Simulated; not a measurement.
# PbNiF12FeNb, a composed functional: a self-consistent calculation at fixed positions

Program: an electronic-structure code (development build), plane waves with its own PAW datasets. The cell is a stack of two films. It was generated, and needn't be a real material.

## Input

Lengths are in Å, energies in eV and positions fractional. Keys for the starting density, mixing and convergence are left out.

```yaml
crystal:
  lattice:
    - [5.505996, -0.000477, -0.000375]
    - [-2.626245, 4.888468, 9.0e-06]
    - [-0.000667, -0.00034, 9.78924]
  atoms:
    - { symbol: Pb, position: [0.654986, 0.341929, 0.206563] }
    - { symbol: Ni, position: [0.316705, 0.632698, 0.435877], spin: 2.0 }
    - { symbol: F, position: [0.686253, 0.650929, 0.078628] }
    - { symbol: F, position: [0.526618, 0.44015, 0.351273] }
    - { symbol: F, position: [0.105435, 0.531142, 0.238603] }
    - { symbol: F, position: [0.670453, 0.016844, 0.317456] }
    - { symbol: F, position: [0.793775, 0.144963, 0.035555] }
    - { symbol: F, position: [0.243176, 0.080958, 0.157971] }
    - { symbol: F, position: [0.355602, 0.044039, 0.754716] }
    - { symbol: F, position: [0.330107, 0.585214, 0.848922] }
    - { symbol: F, position: [0.512113, 0.774506, 0.580179] }
    - { symbol: F, position: [0.949858, 0.29271, 0.599247] }
    - { symbol: F, position: [0.98166, 0.841413, 0.53684] }
    - { symbol: F, position: [0.85787, 0.627687, 0.832117] }
    - { symbol: Fe, position: [0.175288, 0.692173, 0.713032], spin: 4.0 }
    - { symbol: Nb, position: [0.506426, 0.394398, 0.932223], spin: 1.0 }
kpoints:
  mp_grid: { grid: [4, 4, 2], shift: [0.5, 0.0, 0.0] }
magnetization:
  spin_polarized: true
scf:
  occupations: { method: fermi_dirac, width: 0.0445 }
hamiltonian:
  pseudopotentials: { kind: paw }
  xc: { exchange: { b88: 0.5, pbe: 0.5 }, correlation: lda }
basis:
  ecutwfc: 420
```

## Result

- Free energy: -36831.1097 eV per cell, -2301.9444 eV per atom (its zero depends on the PAW datasets)
- Energy extrapolated to zero smearing: -36831.1049 eV per cell
- Valence electrons: 145
- k-points at the start of the run: 16
- Spin: collinear
- Total spin moment of the cell: about 5.0 μB

Electrons near each atom are the smooth valence density's integral over a sphere (radii in Å: Pb 1.40, Ni 1.38, F 0.96, Fe 1.40, Nb 1.40). The spheres may overlap, only waves up to 11 Å⁻¹ are summed, and the values aren't ionic charges. The spin moments are the program's own, from other spheres that don't overlap.

| Atom | Electrons | Spin moment, μB |
|---|---|---|
| Pb 1 | 12.55 | -0.01 |
| Ni 2 | 17.40 | 1.47 |
| F 3 | 6.78 | -0.06 |
| F 4 | 6.86 | 0.02 |
| F 5 | 6.66 | 0.01 |
| F 6 | 6.65 | 0.04 |
| F 7 | 6.61 | -0.02 |
| F 8 | 6.66 | -0.04 |
| F 9 | 6.74 | 0.13 |
| F 10 | 6.82 | 0.04 |
| F 11 | 6.75 | 0.17 |
| F 12 | 6.57 | 0.23 |
| F 13 | 6.54 | 0.30 |
| F 14 | 6.75 | 0.02 |
| Fe 15 | 15.87 | 3.50 |
| Nb 16 | 11.39 | -0.73 |

Long-wave Fourier components of the smooth valence density, as its integral over the cell times exp(-iG·r), in electrons:

| h k l | d, Å | Re | Im |
|---|---|---|---|
| 0 0 1 | 9.789 | -6.06 | -1.33 |
| 0 0 2 | 4.895 | -9.98 | 0.17 |
| 0 1 0 | 4.888 | -29.2 | 16.4 |
| 1 0 0 | 4.850 | -17.0 | -11.2 |
| 1 -1 0 | 4.744 | -16.4 | 1.44 |
| 0 1 -1 | 4.373 | 19.7 | -23.6 |
| 0 1 1 | 4.373 | -22.3 | -21.1 |
| 1 0 -1 | 4.346 | -23.5 | 6.62 |
| 1 0 1 | 4.346 | 11.9 | 30.8 |
| 1 -1 -1 | 4.269 | 11.9 | -16.6 |
| 1 -1 1 | 4.269 | 17.2 | -31.0 |
| 0 1 -2 | 3.459 | 6.17 | 22.9 |
| 0 1 2 | 3.459 | -4.72 | -15.2 |
| 1 0 -2 | 3.445 | -11.9 | 30.2 |

This state isn't known to be the ground state.
